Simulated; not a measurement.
# Li8Cl7, PBE: a self-consistent calculation at fixed positions

Program: an electronic-structure code (development build), plane waves with its own PAW datasets. The cell is a crystal's, with a point defect. It was generated, and needn't be a real material.

## Input

Lengths are in Å, energies in eV and positions fractional. Keys for the starting density, mixing and convergence are left out.

```yaml
crystal:
  lattice:
    - [0.0, 5.0947949, 5.0947949]
    - [5.0947949, 0.0, 5.0947949]
    - [5.0947949, 5.0947949, 0.0]
  atoms:
    - { symbol: Li, position: [0.0, 0.0, 0.0] }
    - { symbol: Li, position: [0.003790737, 0.003790737, 0.496209263], spin: 0.1667 }
    - { symbol: Li, position: [0.003790737, 0.496209263, 0.003790737], spin: 0.1667 }
    - { symbol: Li, position: [0.003790737, 0.496209263, 0.496209263], spin: 0.1667 }
    - { symbol: Li, position: [0.496209263, 0.003790737, 0.003790737], spin: 0.1667 }
    - { symbol: Li, position: [0.496209263, 0.003790737, 0.496209263], spin: 0.1667 }
    - { symbol: Li, position: [0.496209263, 0.496209263, 0.003790737], spin: 0.1667 }
    - { symbol: Li, position: [0.5, 0.5, 0.5] }
    - { symbol: Cl, position: [0.25, 0.25, 0.25] }
    - { symbol: Cl, position: [0.25, 0.25, 0.75] }
    - { symbol: Cl, position: [0.25, 0.75, 0.25] }
    - { symbol: Cl, position: [0.25, 0.75, 0.75] }
    - { symbol: Cl, position: [0.75, 0.25, 0.25] }
    - { symbol: Cl, position: [0.75, 0.25, 0.75] }
    - { symbol: Cl, position: [0.75, 0.75, 0.25] }
kpoints:
  mp_grid: { grid: [3, 3, 3], shift: [0.0, 0.0, 0.0] }
magnetization:
  spin_polarized: true
scf:
  occupations: { method: gaussian, width: 0.0474 }
hamiltonian:
  pseudopotentials: { kind: paw }
  xc: pbe
basis:
  ecutwfc: 420
```

## Result

- Free energy: -9218.6573 eV per cell, -614.5772 eV per atom (its zero depends on the PAW datasets)
- Energy extrapolated to zero smearing: -9218.6562 eV per cell
- Valence electrons: 73
- k-points at the start of the run: 4
- Spin: collinear
- Total spin moment of the cell: about -0.9 μB

Electrons near each atom are the smooth valence density's integral over a sphere (radii in Å: Li 1.40, Cl 1.28). The spheres may overlap, only waves up to 11 Å⁻¹ are summed, and the values aren't ionic charges. The spin moments are the program's own, from other spheres that don't overlap.

| Atom | Electrons | Spin moment, μB |
|---|---|---|
| Li 1 | 2.68 | 0.00 |
| Li 2 | 2.63 | -0.02 |
| Li 3 | 2.63 | -0.02 |
| Li 4 | 2.63 | -0.02 |
| Li 5 | 2.63 | -0.02 |
| Li 6 | 2.63 | -0.02 |
| Li 7 | 2.63 | -0.02 |
| Li 8 | 2.68 | 0.00 |
| Cl 9 | 6.29 | 0.00 |
| Cl 10 | 6.27 | -0.01 |
| Cl 11 | 6.27 | -0.01 |
| Cl 12 | 6.27 | -0.01 |
| Cl 13 | 6.27 | -0.01 |
| Cl 14 | 6.27 | -0.01 |
| Cl 15 | 6.27 | -0.01 |

Long-wave Fourier components of the smooth valence density, as its integral over the cell times exp(-iG·r), in electrons:

| h k l | d, Å | Re | Im |
|---|---|---|---|
| 0 0 1 | 5.883 | 0.00 | -6.14 |
| 0 1 0 | 5.883 | 0.00 | -6.14 |
| 1 0 0 | 5.883 | 0.00 | -6.14 |
| 1 1 1 | 5.883 | 0.00 | 6.14 |
| 0 1 1 | 5.095 | 5.48 | 0.00 |
| 1 0 1 | 5.095 | 5.48 | 0.00 |
| 1 1 0 | 5.095 | 5.48 | 0.00 |
| 1 2 1 | 3.603 | -4.30 | 0.00 |
| 2 1 1 | 3.603 | -4.30 | 0.00 |
| 0 1 -1 | 3.603 | -4.30 | 0.00 |
| 1 0 -1 | 3.603 | -4.30 | 0.00 |
| 1 1 2 | 3.603 | -4.30 | 0.00 |
| 1 -1 0 | 3.603 | -4.30 | 0.00 |
| 1 2 2 | 3.072 | 0.00 | -3.51 |

This state isn't known to be the ground state.
